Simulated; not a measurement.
# Sn4Ir4Si4, PBE: a self-consistent calculation at fixed positions

Program: an electronic-structure code (development build), plane waves with its own PAW datasets. The cell is a known structure type with other elements put in, then strained and with its atoms displaced. It was generated, and needn't be a real material.

## Input

Lengths are in Å, energies in eV and positions fractional. Keys for the starting density, mixing and convergence are left out.

```yaml
crystal:
  lattice:
    - [-0.055178, 5.681193, 3.599529]
    - [-0.052676, -5.705559, 3.636]
    - [6.15562, 0.010753, -3.710046]
  atoms:
    - { symbol: Sn, position: [0.504324, 0.492687, 0.997254] }
    - { symbol: Sn, position: [0.992855, 0.49818, 0.499321] }
    - { symbol: Sn, position: [0.995752, 0.506125, 0.9893] }
    - { symbol: Sn, position: [0.001329, 0.004102, 0.508583] }
    - { symbol: Ir, position: [0.510618, 0.26859, 0.531939] }
    - { symbol: Ir, position: [0.246467, 0.003207, 0.991637] }
    - { symbol: Ir, position: [0.471821, 0.73371, 0.469662] }
    - { symbol: Ir, position: [0.759493, 0.010855, 0.010521] }
    - { symbol: Si, position: [0.206237, 0.315272, 0.250193] }
    - { symbol: Si, position: [0.529787, 0.945531, 0.23917] }
    - { symbol: Si, position: [0.800165, 0.705362, 0.75027] }
    - { symbol: Si, position: [0.450262, 0.047092, 0.750591] }
kpoints:
  mp_grid: { grid: [4, 4, 3], shift: [0.5, 0.5, 0.0] }
magnetization:
  spin_polarized: false
scf:
  occupations: { method: fermi_dirac }
  lower_state_search: "off"
hamiltonian:
  pseudopotentials: { kind: paw }
  xc: pbe
basis:
  ecutwfc: 420
```

## Result

- Free energy: -74381.7319 eV per cell, -6198.4777 eV per atom (its zero depends on the PAW datasets)
- Energy extrapolated to zero smearing: -74381.6321 eV per cell
- Valence electrons: 140
- k-points at the start of the run: 24
- Spin: not polarised

Electrons near each atom are the smooth valence density's integral over a sphere (radii in Å: Sn 1.40, Ir 1.40, Si 1.40). The spheres may overlap, only waves up to 11 Å⁻¹ are summed, and the values aren't ionic charges.

| Atom | Electrons |
|---|---|
| Sn 1 | 12.12 |
| Sn 2 | 12.11 |
| Sn 3 | 12.13 |
| Sn 4 | 12.09 |
| Ir 5 | 15.93 |
| Ir 6 | 15.96 |
| Ir 7 | 15.99 |
| Ir 8 | 15.90 |
| Si 9 | 3.62 |
| Si 10 | 3.43 |
| Si 11 | 3.55 |
| Si 12 | 3.52 |

Long-wave Fourier components of the smooth valence density, as its integral over the cell times exp(-iG·r), in electrons:

| h k l | d, Å | Re | Im |
|---|---|---|---|
| 0 0 1 | 6.100 | 0.72 | 1.55 |
| 1 -1 0 | 5.693 | -0.09 | -1.79 |
| 0 1 -1 | 5.529 | 6.81 | -0.74 |
| 1 0 -1 | 5.503 | 8.71 | 0.66 |
| 0 1 0 | 5.419 | 5.74 | -1.52 |
| 1 0 0 | 5.392 | -7.83 | -0.90 |
| 1 -1 -1 | 4.163 | -10.5 | -1.80 |
| 1 -1 1 | 4.161 | 11.7 | -0.58 |
| 1 1 -1 | 3.616 | -0.76 | 1.01 |
| 0 1 -2 | 3.427 | 8.91 | 1.55 |
| 1 0 -2 | 3.422 | -3.53 | -0.57 |
| 0 1 1 | 3.349 | 9.36 | -0.94 |
| 1 0 1 | 3.342 | 3.36 | 2.15 |
| 1 -2 1 | 3.260 | -34.3 | 1.15 |

This state isn't known to be the ground state.
